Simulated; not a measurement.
# Se4Na4K4, r2SCAN: a self-consistent calculation at fixed positions

Program: an electronic-structure code (development build), plane waves with its own PAW datasets. The cell is a slab in vacuum. It was generated, and needn't be a real material.

## Input

Lengths are in Å, energies in eV and positions fractional. Keys for the starting density, mixing and convergence are left out.

```yaml
crystal:
  lattice:
    - [8.18242, 0.0, 0.0]
    - [-0.128302, 4.940318, 0.0]
    - [0.0, 0.0, 20.809982]
  atoms:
    - { symbol: Se, position: [0.22495, 0.266248, 0.164333] }
    - { symbol: Se, position: [0.314323, 0.763245, 0.379357] }
    - { symbol: Se, position: [0.727156, 0.316965, 0.044645] }
    - { symbol: Se, position: [0.764749, 0.756782, 0.23943] }
    - { symbol: Na, position: [0.342644, 0.213528, 0.045819] }
    - { symbol: Na, position: [0.173816, 0.766807, 0.24288] }
    - { symbol: Na, position: [0.867172, 0.297384, 0.176836] }
    - { symbol: Na, position: [0.667293, 0.670915, 0.376472] }
    - { symbol: K, position: [0.534635, 0.258743, 0.296165] }
    - { symbol: K, position: [0.018036, 0.791717, 0.080841] }
    - { symbol: K, position: [0.016548, 0.239439, 0.356552] }
    - { symbol: K, position: [0.519135, 0.757414, 0.136477] }
kpoints:
  mp_grid: { grid: [3, 4, 1], shift: [0.5, 0.0, 0.0] }
magnetization:
  spin_polarized: false
scf:
  occupations: { method: fermi_dirac }
  lower_state_search: "off"
hamiltonian:
  pseudopotentials: { kind: paw }
  xc: r2scan
basis:
  ecutwfc: 500
```

## Result

- Free energy: -34047.7323 eV per cell, -2837.3110 eV per atom (its zero depends on the PAW datasets)
- Energy extrapolated to zero smearing: -34047.7099 eV per cell
- Valence electrons: 136
- k-points at the start of the run: 7
- Spin: not polarised

Electrons near each atom are the smooth valence density's integral over a sphere (radii in Å: Se 1.40, Na 1.40, K 1.40). The spheres may overlap, only waves up to 11 Å⁻¹ are summed, and the values aren't ionic charges.

| Atom | Electrons |
|---|---|
| Se 1 | 15.05 |
| Se 2 | 14.92 |
| Se 3 | 14.90 |
| Se 4 | 15.03 |
| Na 5 | 8.24 |
| Na 6 | 8.22 |
| Na 7 | 8.30 |
| Na 8 | 8.21 |
| K 9 | 7.84 |
| K 10 | 7.82 |
| K 11 | 7.79 |
| K 12 | 7.85 |

Long-wave Fourier components of the smooth valence density, as the integral over the cell of the density times exp(-iG·r), in electrons:

| h k l | d, Å | Re | Im |
|---|---|---|---|
| 0 0 1 | 20.810 | 25.0 | -96.8 |
| 0 0 2 | 10.405 | -21.0 | -15.0 |
| 1 0 0 | 8.180 | -3.75 | 1.27 |
| 1 0 1 | 7.613 | 3.04 | 9.22 |
| 1 0 -1 | 7.613 | 4.83 | 9.13 |
| 0 0 3 | 6.937 | 10.2 | -21.2 |
| 1 0 2 | 6.431 | -1.86 | -8.64 |
| 1 0 -2 | 6.431 | -10.2 | 9.35 |
| 1 0 3 | 5.290 | -21.4 | 15.0 |
| 1 0 -3 | 5.290 | -1.10 | 0.83 |
| 0 0 4 | 5.202 | -14.6 | -7.73 |
| 0 1 0 | 4.940 | -6.60 | 0.61 |
| 0 1 1 | 4.807 | 6.01 | -23.4 |
| 0 1 -1 | 4.807 | -10.3 | -30.6 |

This state isn't known to be the ground state.
